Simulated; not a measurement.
# Ba2YCu3O7, PBE: a self-consistent calculation at fixed positions

Program: an electronic-structure code (development build), plane waves with its own PAW datasets. The cell is a slab in vacuum. It was generated, and needn't be a real material.

## Input

Lengths are in Å, energies in eV and positions fractional. Keys for the starting density, mixing and convergence are left out.

```yaml
crystal:
  lattice:
    - [3.811049, 0.0, 0.0]
    - [-0.005584, -3.697382, 0.0]
    - [0.0, 0.0, 21.900474]
  atoms:
    - { symbol: Ba, position: [0.510164, 0.493906, 0.05754] }
    - { symbol: Ba, position: [0.529671, 0.460025, 0.376132] }
    - { symbol: "Y", position: [0.48067, 0.501033, 0.218198] }
    - { symbol: Cu, position: [0.998598, 0.975513, 0.47936] }
    - { symbol: Cu, position: [0.990261, 0.039993, 0.144705] }
    - { symbol: Cu, position: [0.029399, 0.98512, 0.285261] }
    - { symbol: O, position: [0.994366, 0.979855, 0.03535] }
    - { symbol: O, position: [0.018106, 0.962459, 0.39188] }
    - { symbol: O, position: [0.019731, 0.49268, 0.148571] }
    - { symbol: O, position: [0.003483, 0.513738, 0.291748] }
    - { symbol: O, position: [0.494575, 0.024325, 0.145706] }
    - { symbol: O, position: [0.54247, 0.953969, 0.285667] }
    - { symbol: O, position: [0.484486, 0.980209, 0.47826] }
kpoints:
  mp_grid: { grid: [5, 5, 1], shift: [0.0, 0.0, 0.0] }
magnetization:
  spin_polarized: false
scf:
  occupations: { method: fermi_dirac }
  lower_state_search: "off"
hamiltonian:
  pseudopotentials: { kind: paw }
  xc: pbe
basis:
  ecutwfc: 420
```

## Result

- Free energy: -39597.3731 eV per cell, -3045.9518 eV per atom (its zero depends on the PAW datasets)
- Energy extrapolated to zero smearing: -39597.2498 eV per cell
- Valence electrons: 130
- k-points at the start of the run: 13
- Spin: not polarised

Electrons near each atom are the smooth valence density's integral over a sphere (radii in Å: Ba 1.40, Y 1.40, Cu 1.40, O 0.95). The spheres may overlap, only waves up to 11 Å⁻¹ are summed, and the values aren't ionic charges.

| Atom | Electrons |
|---|---|
| Ba 1 | 7.47 |
| Ba 2 | 7.49 |
| Y 3 | 9.01 |
| Cu 4 | 18.84 |
| Cu 5 | 19.91 |
| Cu 6 | 19.78 |
| O 7 | 5.50 |
| O 8 | 5.59 |
| O 9 | 5.81 |
| O 10 | 5.77 |
| O 11 | 5.72 |
| O 12 | 5.74 |
| O 13 | 5.54 |

Long-wave Fourier components of the smooth valence density, as its integral over the cell times exp(-iG·r), in electrons:

| h k l | d, Å | Re | Im |
|---|---|---|---|
| 0 0 1 | 21.901 | -7.37 | -83.7 |
| 0 0 2 | 10.950 | -7.16 | -7.15 |
| 0 0 3 | 7.300 | -19.0 | -11.9 |
| 0 0 4 | 5.475 | 10.4 | 0.14 |
| 0 0 5 | 4.380 | -28.8 | -6.69 |
| 1 0 0 | 3.811 | 35.8 | -1.86 |
| 1 0 1 | 3.755 | -7.70 | -20.8 |
| 1 0 -1 | 3.755 | -3.85 | 22.7 |
| 0 1 0 | 3.697 | 44.9 | 1.92 |
| 0 0 6 | 3.650 | 20.5 | 34.0 |
| 0 1 1 | 3.646 | -15.4 | -28.7 |
| 0 1 -1 | 3.646 | -15.0 | 16.1 |
| 1 0 2 | 3.599 | 0.91 | 0.46 |
| 1 0 -2 | 3.599 | -0.35 | 3.79 |

This state isn't known to be the ground state.
